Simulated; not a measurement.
# Ru2PrGe2, PBE: a self-consistent calculation at fixed positions

Program: an electronic-structure code (development build), plane waves with its own PAW datasets. The cell is disordered. It was generated, and needn't be a real material.

## Input

Lengths are in Å, energies in eV and positions fractional. Keys for the starting density, mixing and convergence are left out.

```yaml
crystal:
  lattice:
    - [4.775352, 0.116362, 0.92584]
    - [-0.689762, 3.240545, -0.272612]
    - [0.394211, -0.313613, 6.059008]
  atoms:
    - { symbol: Ru, position: [0.328226, 0.806155, 0.236248] }
    - { symbol: Ru, position: [0.92921, 0.680846, 0.61263] }
    - { symbol: Pr, position: [0.369563, 0.209286, 0.822925] }
    - { symbol: Ge, position: [0.88484, 0.112296, 0.310323] }
    - { symbol: Ge, position: [0.789872, 0.523888, 0.070515] }
kpoints:
  mp_grid: { grid: [4, 6, 3], shift: [0.5, 0.5, 0.5] }
magnetization:
  spin_polarized: false
scf:
  occupations: { method: fermi_dirac }
  lower_state_search: "off"
hamiltonian:
  pseudopotentials: { kind: paw }
  xc: pbe
basis:
  ecutwfc: 420
```

## Result

- Free energy: -27280.6903 eV per cell, -5456.1381 eV per atom (its zero depends on the PAW datasets)
- Energy extrapolated to zero smearing: -27280.4974 eV per cell
- Valence electrons: 73
- k-points at the start of the run: 36
- Spin: not polarised

Electrons near each atom are the smooth valence density's integral over a sphere (radii in Å: Ru 1.40, Pr 1.40, Ge 1.40). The spheres may overlap, only waves up to 11 Å⁻¹ are summed, and the values aren't ionic charges.

| Atom | Electrons |
|---|---|
| Ru 1 | 15.14 |
| Ru 2 | 15.15 |
| Pr 3 | 10.57 |
| Ge 4 | 13.50 |
| Ge 5 | 13.32 |

Long-wave Fourier components of the smooth valence density, as its integral over the cell times exp(-iG·r), in electrons:

| h k l | d, Å | Re | Im |
|---|---|---|---|
| 0 0 1 | 5.853 | 1.78 | -12.6 |
| 1 0 0 | 4.643 | 11.2 | 6.87 |
| 1 0 1 | 4.130 | -9.14 | -1.53 |
| 1 0 -1 | 3.288 | -12.5 | 1.02 |
| 0 1 0 | 3.243 | -1.57 | 8.04 |
| 0 1 -1 | 2.967 | -10.2 | 2.84 |
| 0 0 2 | 2.927 | -11.9 | -7.55 |
| 1 -1 0 | 2.894 | -5.92 | -12.6 |
| 1 -1 1 | 2.876 | 15.0 | 4.16 |
| 1 0 2 | 2.782 | 11.9 | 4.78 |
| 0 1 1 | 2.722 | -4.83 | -10.9 |
| 1 1 0 | 2.473 | 0.94 | -6.75 |
| 1 -1 -1 | 2.382 | -13.9 | -14.6 |
| 2 0 1 | 2.352 | -2.33 | 7.40 |

This state isn't known to be the ground state.
